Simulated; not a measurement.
# C2O7Cu2, BLYP: a self-consistent calculation at fixed positions

Program: an electronic-structure code (development build), plane waves with its own PAW datasets. The cell is a slab in vacuum. It was generated, and needn't be a real material.

## Input

Lengths are in Å, energies in eV and positions fractional. Keys for the starting density, mixing and convergence are left out.

```yaml
crystal:
  lattice:
    - [5.815211, 0.0, 0.0]
    - [-1.929985, 6.057641, 0.0]
    - [0.0, 0.0, 14.158687]
  atoms:
    - { symbol: C, position: [0.212491, 0.113631, 0.045808] }
    - { symbol: C, position: [0.140447, 0.658069, 0.078451] }
    - { symbol: O, position: [0.170826, 0.916583, 0.057193] }
    - { symbol: O, position: [0.618549, 0.746492, 0.151105] }
    - { symbol: O, position: [0.872482, 0.514522, 0.066747] }
    - { symbol: O, position: [0.140382, 0.635844, 0.165345] }
    - { symbol: O, position: [0.422762, 0.229967, 0.076417] }
    - { symbol: O, position: [0.040108, 0.162953, 0.11474] }
    - { symbol: O, position: [0.256851, 0.592585, 0.024007] }
    - { symbol: Cu, position: [0.587852, 0.600994, 0.050118] }
    - { symbol: Cu, position: [0.679171, 0.137307, 0.085537] }
kpoints:
  mp_grid: { grid: [3, 3, 1], shift: [0.5, 0.0, 0.0] }
magnetization:
  spin_polarized: false
scf:
  occupations: { method: methfessel_paxton, width: 0.1365 }
  lower_state_search: "off"
hamiltonian:
  pseudopotentials: { kind: paw }
  xc: blyp
basis:
  ecutwfc: 420
```

## Result

- Free energy: -17740.2327 eV per cell, -1612.7484 eV per atom (its zero depends on the PAW datasets)
- Energy extrapolated to zero smearing: -17740.2363 eV per cell
- Valence electrons: 88
- k-points at the start of the run: 5
- Spin: not polarised

Electrons near each atom are the smooth valence density's integral over a sphere (radii in Å: C 1.06, O 0.95, Cu 1.40). The spheres may overlap, only waves up to 11 Å⁻¹ are summed, and the values aren't ionic charges.

| Atom | Electrons |
|---|---|
| C 1 | 5.60 |
| C 2 | 6.06 |
| O 3 | 6.09 |
| O 4 | 5.44 |
| O 5 | 5.59 |
| O 6 | 5.85 |
| O 7 | 5.97 |
| O 8 | 5.58 |
| O 9 | 6.11 |
| Cu 10 | 19.29 |
| Cu 11 | 18.59 |

Long-wave Fourier components of the smooth valence density, as its integral over the cell times exp(-iG·r), in electrons:

| h k l | d, Å | Re | Im |
|---|---|---|---|
| 0 0 1 | 14.159 | 73.7 | -40.4 |
| 0 0 2 | 7.079 | 40.4 | -61.3 |
| 0 1 0 | 6.058 | -7.69 | 3.61 |
| 0 1 1 | 5.569 | -5.84 | 2.74 |
| 0 1 -1 | 5.569 | -8.29 | 0.77 |
| 1 0 0 | 5.541 | -13.0 | 8.13 |
| 1 0 1 | 5.160 | -7.71 | 10.8 |
| 1 0 -1 | 5.160 | -17.8 | 3.51 |
| 1 -1 0 | 4.895 | -2.26 | 1.65 |
| 0 0 3 | 4.720 | 7.46 | -58.6 |
| 1 -1 1 | 4.626 | 2.26 | 3.37 |
| 1 -1 -1 | 4.626 | -2.90 | -3.97 |
| 0 1 2 | 4.603 | -8.22 | 0.02 |
| 0 1 -2 | 4.603 | -4.77 | -1.10 |

This state isn't known to be the ground state.
